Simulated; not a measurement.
# Na2SbF6, r2SCANh: a self-consistent calculation at fixed positions

Program: an electronic-structure code (development build), plane waves with its own PAW datasets. The cell is a known structure type with other elements put in, at an estimated volume. It was generated, and needn't be a real material.

## Input

Lengths are in Å, energies in eV and positions fractional. Keys for the starting density, mixing and convergence are left out.

```yaml
crystal:
  lattice:
    - [0.0, 3.861084, 3.861084]
    - [3.861084, 0.0, 3.861084]
    - [3.861084, 3.861084, 0.0]
  atoms:
    - { symbol: Na, position: [0.25, 0.25, 0.25] }
    - { symbol: Na, position: [0.75, 0.75, 0.75] }
    - { symbol: Sb, position: [0.0, 0.0, 0.0] }
    - { symbol: F, position: [0.794, 0.206, 0.206] }
    - { symbol: F, position: [0.206, 0.794, 0.206] }
    - { symbol: F, position: [0.206, 0.794, 0.794] }
    - { symbol: F, position: [0.794, 0.206, 0.794] }
    - { symbol: F, position: [0.206, 0.206, 0.794] }
    - { symbol: F, position: [0.794, 0.794, 0.206] }
kpoints:
  mp_grid: { grid: [2, 2, 2], shift: [0, 0, 0] }
magnetization:
  spin_polarized: false
scf:
  occupations: { method: fermi_dirac }
hamiltonian:
  pseudopotentials: { kind: paw }
  xc: r2scanh
basis:
  ecutwfc: 500
```

## Result

The hybrid ran on the mesh above. Its free energy and density were then corrected to a 4×4×4 mesh, by adding the change that an r2SCAN run showed between the two meshes.

- Free energy: -14321.2392 eV per cell, -1591.2488 eV per atom (its zero depends on the PAW datasets)
- Valence electrons: 75
- k-points at the start of the run: 3
- Spin: not polarised

Electrons near each atom are the smooth valence density's integral over a sphere (radii in Å: Na 1.40, Sb 1.40, F 0.96). The spheres may overlap, only waves up to 11 Å⁻¹ are summed, and the values aren't ionic charges.

| Atom | Electrons |
|---|---|
| Na 1 | 8.24 |
| Na 2 | 8.24 |
| Sb 3 | 21.27 |
| F 4 | 7.11 |
| F 5 | 7.11 |
| F 6 | 7.11 |
| F 7 | 7.11 |
| F 8 | 7.11 |
| F 9 | 7.11 |

Long-wave Fourier components of the smooth valence density, as its integral over the cell times exp(-iG·r), in electrons:

| h k l | d, Å | Re | Im |
|---|---|---|---|
| 0 1 0 | 4.458 | 21.4 | 0.00 |
| 1 0 0 | 4.458 | 21.4 | 0.00 |
| 0 0 1 | 4.458 | 21.4 | 0.00 |
| 1 1 1 | 4.458 | 21.4 | 0.00 |
| 0 1 1 | 3.861 | 9.85 | 0.00 |
| 1 0 1 | 3.861 | 9.85 | 0.00 |
| 1 1 0 | 3.861 | 9.85 | 0.00 |
| 1 -1 0 | 2.730 | 13.6 | 0.00 |
| 0 1 -1 | 2.730 | 13.6 | 0.00 |
| 1 0 -1 | 2.730 | 13.6 | 0.00 |
| 1 1 2 | 2.730 | 13.6 | 0.00 |
| 1 2 1 | 2.730 | 13.6 | 0.00 |
| 2 1 1 | 2.730 | 13.6 | 0.00 |
| 0 2 1 | 2.328 | 5.33 | 0.00 |

This state isn't known to be the ground state.
